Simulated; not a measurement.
# B2Lu, a composed functional: a self-consistent calculation at fixed positions

Program: an electronic-structure code (development build), plane waves with its own PAW datasets. The cell matches entry 1510749 of the Crystallography Open Database, at 1.022 times its volume per atom.

## Input

Lengths are in Å, energies in eV and positions fractional. Keys for the starting density, mixing and convergence are left out.

```yaml
crystal:
  lattice:
    - [3.2677843, 0.0, 0.0]
    - [-1.63389215, 2.8299846, 0.0]
    - [0.0, 0.0, 3.73304216]
  atoms:
    - { symbol: B, position: [0.3333, 0.6667, 0.5] }
    - { symbol: B, position: [0.6666, 0.3333, 0.5] }
    - { symbol: Lu, position: [0.0, 0.0, 0.0] }
kpoints:
  mp_grid: { grid: [6, 6, 5], shift: [0.0, 0.0, 0.0] }
magnetization:
  spin_polarized: false
scf:
  occupations: { method: gaussian, width: 0.0483 }
  lower_state_search: "off"
hamiltonian:
  pseudopotentials: { kind: paw }
  xc: { exchange: { rpbe: 0.38, rpw86: 0.62 }, correlation: lyp }
basis:
  ecutwfc: 420
```

## Result

- Free energy: -15086.6643 eV per cell, -5028.8881 eV per atom (its zero depends on the PAW datasets)
- Energy extrapolated to zero smearing: -15086.6634 eV per cell
- Valence electrons: 31
- k-points at the start of the run: 39
- Spin: not polarised

Electrons near each atom are the smooth valence density's integral over a sphere (radii in Å: B 1.15, Lu 1.40). The spheres may overlap, only waves up to 11 Å⁻¹ are summed, and the values aren't ionic charges.

| Atom | Electrons |
|---|---|
| B 1 | 3.04 |
| B 2 | 3.04 |
| Lu 3 | 23.16 |

Long-wave Fourier components of the smooth valence density, as its integral over the cell times exp(-iG·r), in electrons:

| h k l | d, Å | Re | Im |
|---|---|---|---|
| 0 0 1 | 3.733 | 15.5 | 0.00 |
| 0 1 0 | 2.830 | 15.2 | 0.00 |
| 1 0 0 | 2.830 | 15.2 | 0.00 |
| 1 -1 0 | 2.830 | 15.2 | 0.00 |
| 0 1 1 | 2.255 | 14.9 | 0.00 |
| 0 1 -1 | 2.255 | 14.9 | 0.00 |
| 1 0 1 | 2.255 | 14.9 | 0.00 |
| 1 0 -1 | 2.255 | 14.9 | 0.00 |
| 1 -1 1 | 2.255 | 14.9 | 0.00 |
| 1 -1 -1 | 2.255 | 14.9 | 0.00 |
| 0 0 2 | 1.867 | 12.3 | 0.00 |
| 1 1 0 | 1.634 | 10.0 | 0.00 |
| 1 -2 0 | 1.634 | 10.0 | 0.00 |
| 2 -1 0 | 1.634 | 10.0 | 0.00 |

This state isn't known to be the ground state.
